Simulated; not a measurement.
# Cs2H6B6, a composed functional: a self-consistent calculation at fixed positions

Program: an electronic-structure code (development build), plane waves with its own PAW datasets. The cell is strained, with displaced atoms. It was generated, and needn't be a real material.

## Input

Lengths are in Å, energies in eV and positions fractional. Keys for the starting density, mixing and convergence are left out.

```yaml
crystal:
  lattice:
    - [-0.035844, 4.761995, 4.743474]
    - [4.72187, 0.060887, 4.646743]
    - [4.78325, 4.726644, -0.000493]
  atoms:
    - { symbol: Cs, position: [0.245775, 0.259596, 0.258293] }
    - { symbol: Cs, position: [0.741764, 0.752123, 0.75921] }
    - { symbol: H, position: [0.739537, 0.246434, 0.249055] }
    - { symbol: H, position: [0.24014, 0.76265, 0.232479] }
    - { symbol: H, position: [0.251989, 0.739509, 0.757764] }
    - { symbol: H, position: [0.757151, 0.255672, 0.736398] }
    - { symbol: H, position: [0.246606, 0.244322, 0.754737] }
    - { symbol: H, position: [0.764245, 0.741002, 0.240288] }
    - { symbol: B, position: [0.890715, 0.131532, 0.115266] }
    - { symbol: B, position: [0.128579, 0.888611, 0.123338] }
    - { symbol: B, position: [0.134423, 0.863326, 0.863553] }
    - { symbol: B, position: [0.863282, 0.133415, 0.88078] }
    - { symbol: B, position: [0.114845, 0.129396, 0.876234] }
    - { symbol: B, position: [0.875082, 0.866982, 0.138753] }
kpoints:
  mp_grid: { grid: [3, 4, 4], shift: [0.5, 0.0, 0.0] }
magnetization:
  spin_polarized: false
scf:
  occupations: { method: gaussian, width: 0.0412 }
  lower_state_search: "off"
hamiltonian:
  pseudopotentials: { kind: paw }
  xc: { exchange: slater, correlation: lda }
total_charge: -1
basis:
  ecutwfc: 420
```

## Result

- Free energy: -11998.5538 eV per cell, -857.0396 eV per atom (its zero depends on the PAW datasets)
- Energy extrapolated to zero smearing: -11998.5510 eV per cell
- Valence electrons: 43
- k-points at the start of the run: 26
- Spin: not polarised

Electrons near each atom are the smooth valence density's integral over a sphere (radii in Å: Cs 1.40, H 0.66, B 1.15). The spheres may overlap, only waves up to 11 Å⁻¹ are summed, and the values aren't ionic charges.

| Atom | Electrons |
|---|---|
| Cs 1 | 6.72 |
| Cs 2 | 6.72 |
| H 3 | 0.76 |
| H 4 | 0.90 |
| H 5 | 0.84 |
| H 6 | 0.77 |
| H 7 | 0.80 |
| H 8 | 0.83 |
| B 9 | 3.94 |
| B 10 | 3.97 |
| B 11 | 3.52 |
| B 12 | 3.69 |
| B 13 | 4.00 |
| B 14 | 3.66 |

Long-wave Fourier components of the smooth valence density, as its integral over the cell times exp(-iG·r), in electrons:

| h k l | d, Å | Re | Im |
|---|---|---|---|
| 1 0 0 | 5.522 | 10.4 | -0.10 |
| 1 1 1 | 5.467 | 10.6 | -0.21 |
| 0 0 1 | 5.466 | 10.5 | 0.03 |
| 0 1 0 | 5.373 | 9.72 | -0.14 |
| 0 1 1 | 4.770 | -0.68 | 0.61 |
| 1 0 1 | 4.713 | -0.50 | -0.18 |
| 1 1 0 | 4.694 | -0.45 | -0.49 |
| 1 0 -1 | 3.381 | 9.21 | 0.70 |
| 1 1 2 | 3.362 | 8.76 | -1.20 |
| 2 1 1 | 3.361 | 8.94 | -0.36 |
| 1 -1 0 | 3.343 | 8.78 | 0.42 |
| 1 2 1 | 3.312 | 8.37 | -1.36 |
| 0 1 -1 | 3.292 | 8.63 | 0.23 |
| 1 -1 -1 | 2.886 | 1.97 | 0.56 |

This state isn't known to be the ground state.
